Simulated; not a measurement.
# Pd2YbIn, r2SCANh: a self-consistent calculation at fixed positions

Program: an electronic-structure code (development build), plane waves with its own PAW datasets. The cell is a known structure type with other elements put in, at an estimated volume. It was generated, and needn't be a real material.

## Input

Lengths are in Å, energies in eV and positions fractional. Keys for the starting density, mixing and convergence are left out.

```yaml
crystal:
  lattice:
    - [0.0, 3.2842, 3.2842]
    - [3.2842, 0.0, 3.2842]
    - [3.2842, 3.2842, 0.0]
  atoms:
    - { symbol: Pd, position: [0.25, 0.25, 0.25] }
    - { symbol: Pd, position: [0.75, 0.75, 0.75] }
    - { symbol: Yb, position: [0.5, 0.5, 0.5] }
    - { symbol: In, position: [0.0, 0.0, 0.0] }
kpoints:
  mp_grid: { grid: [3, 3, 3], shift: [0, 0, 0] }
magnetization:
  spin_polarized: false
scf:
  occupations: { method: fermi_dirac, width: 0.0566 }
hamiltonian:
  pseudopotentials: { kind: paw }
  xc: r2scanh
basis:
  ecutwfc: 500
```

## Result

The hybrid ran on the mesh above. Its free energy and density were then corrected to a 5×5×5 mesh, by adding the change that an r2SCAN run showed between the two meshes.

- Free energy: -33388.8596 eV per cell, -8347.2149 eV per atom (its zero depends on the PAW datasets)
- Valence electrons: 73
- k-points at the start of the run: 4
- Spin: not polarised

Electrons near each atom are the smooth valence density's integral over a sphere (radii in Å: Pd 1.40, Yb 1.40, In 1.40). The spheres may overlap, only waves up to 11 Å⁻¹ are summed, and the values aren't ionic charges.

| Atom | Electrons |
|---|---|
| Pd 1 | 17.44 |
| Pd 2 | 17.44 |
| Yb 3 | 22.30 |
| In 4 | 11.62 |

Long-wave Fourier components of the smooth valence density, as its integral over the cell times exp(-iG·r), in electrons:

| h k l | d, Å | Re | Im |
|---|---|---|---|
| 0 1 0 | 3.792 | -9.55 | 0.00 |
| 1 0 0 | 3.792 | -9.55 | 0.00 |
| 1 1 1 | 3.792 | -9.55 | 0.00 |
| 0 0 1 | 3.792 | -9.55 | 0.00 |
| 1 1 0 | 3.284 | 0.46 | 0.00 |
| 0 1 1 | 3.284 | 0.46 | 0.00 |
| 1 0 1 | 3.284 | 0.46 | 0.00 |
| 1 2 1 | 2.322 | 37.7 | 0.00 |
| 1 -1 0 | 2.322 | 37.7 | 0.00 |
| 2 1 1 | 2.322 | 37.7 | 0.00 |
| 0 1 -1 | 2.322 | 37.7 | 0.00 |
| 1 0 -1 | 2.322 | 37.7 | 0.00 |
| 1 1 2 | 2.322 | 37.7 | 0.00 |
| 0 2 1 | 1.980 | -7.15 | 0.00 |

This state isn't known to be the ground state.
